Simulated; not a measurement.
# ZnNiCu2, PBE: a self-consistent calculation at fixed positions

Program: an electronic-structure code (development build), plane waves with its own PAW datasets. The cell is strained, with displaced atoms. It was generated, and needn't be a real material.

## Input

Lengths are in Å, energies in eV and positions fractional. Keys for the starting density, mixing and convergence are left out.

```yaml
crystal:
  lattice:
    - [3.644935, 0.014222, -0.004944]
    - [0.014222, 3.620668, -0.019156]
    - [-0.004944, -0.019156, 3.634911]
  atoms:
    - { symbol: Zn, position: [0.518368, 0.454816, 0.985406] }
    - { symbol: Ni, position: [0.024199, 0.956067, 0.065818] }
    - { symbol: Cu, position: [0.044718, 0.432423, 0.474596] }
    - { symbol: Cu, position: [0.528824, 0.004462, 0.533934] }
kpoints:
  mp_grid: { grid: [5, 5, 5], shift: [0.5, 0.5, 0.0] }
magnetization:
  spin_polarized: false
scf:
  occupations: { method: methfessel_paxton, width: 0.0455 }
  lower_state_search: "off"
hamiltonian:
  pseudopotentials: { kind: paw }
  xc: pbe
basis:
  ecutwfc: 420
```

## Result

- Free energy: -22409.0458 eV per cell, -5602.2614 eV per atom (its zero depends on the PAW datasets)
- Energy extrapolated to zero smearing: -22409.0457 eV per cell
- Valence electrons: 68
- k-points at the start of the run: 63
- Spin: not polarised

Electrons near each atom are the smooth valence density's integral over a sphere (radii in Å: Zn 1.40, Ni 1.38, Cu 1.40). The spheres may overlap, only waves up to 11 Å⁻¹ are summed, and the values aren't ionic charges.

| Atom | Electrons |
|---|---|
| Zn 1 | 11.65 |
| Ni 2 | 17.78 |
| Cu 3 | 18.84 |
| Cu 4 | 18.81 |

Long-wave Fourier components of the smooth valence density, as the integral over the cell of the density times exp(-iG·r), in electrons:

| h k l | d, Å | Re | Im |
|---|---|---|---|
| 1 0 0 | 3.645 | 5.06 | -2.71 |
| 0 0 1 | 3.635 | -8.11 | -4.27 |
| 0 1 0 | 3.620 | 6.72 | -5.50 |
| 0 1 -1 | 2.579 | 1.87 | 7.57 |
| 1 1 0 | 2.579 | -6.49 | 3.73 |
| 1 0 -1 | 2.577 | 5.86 | 11.0 |
| 1 0 1 | 2.570 | 1.95 | -10.1 |
| 1 -1 0 | 2.559 | -5.06 | 2.58 |
| 0 1 1 | 2.552 | 3.40 | 6.09 |
| 1 1 -1 | 2.113 | 39.6 | 5.95 |
| 1 -1 1 | 2.098 | 34.6 | -20.4 |
| 1 1 1 | 2.094 | 38.7 | -2.72 |
| 1 -1 -1 | 2.087 | 35.9 | -11.5 |
| 2 0 0 | 1.822 | 33.6 | -13.5 |

This state isn't known to be the ground state. Spin polarisation was switched off, and a magnetic state may lie much lower.
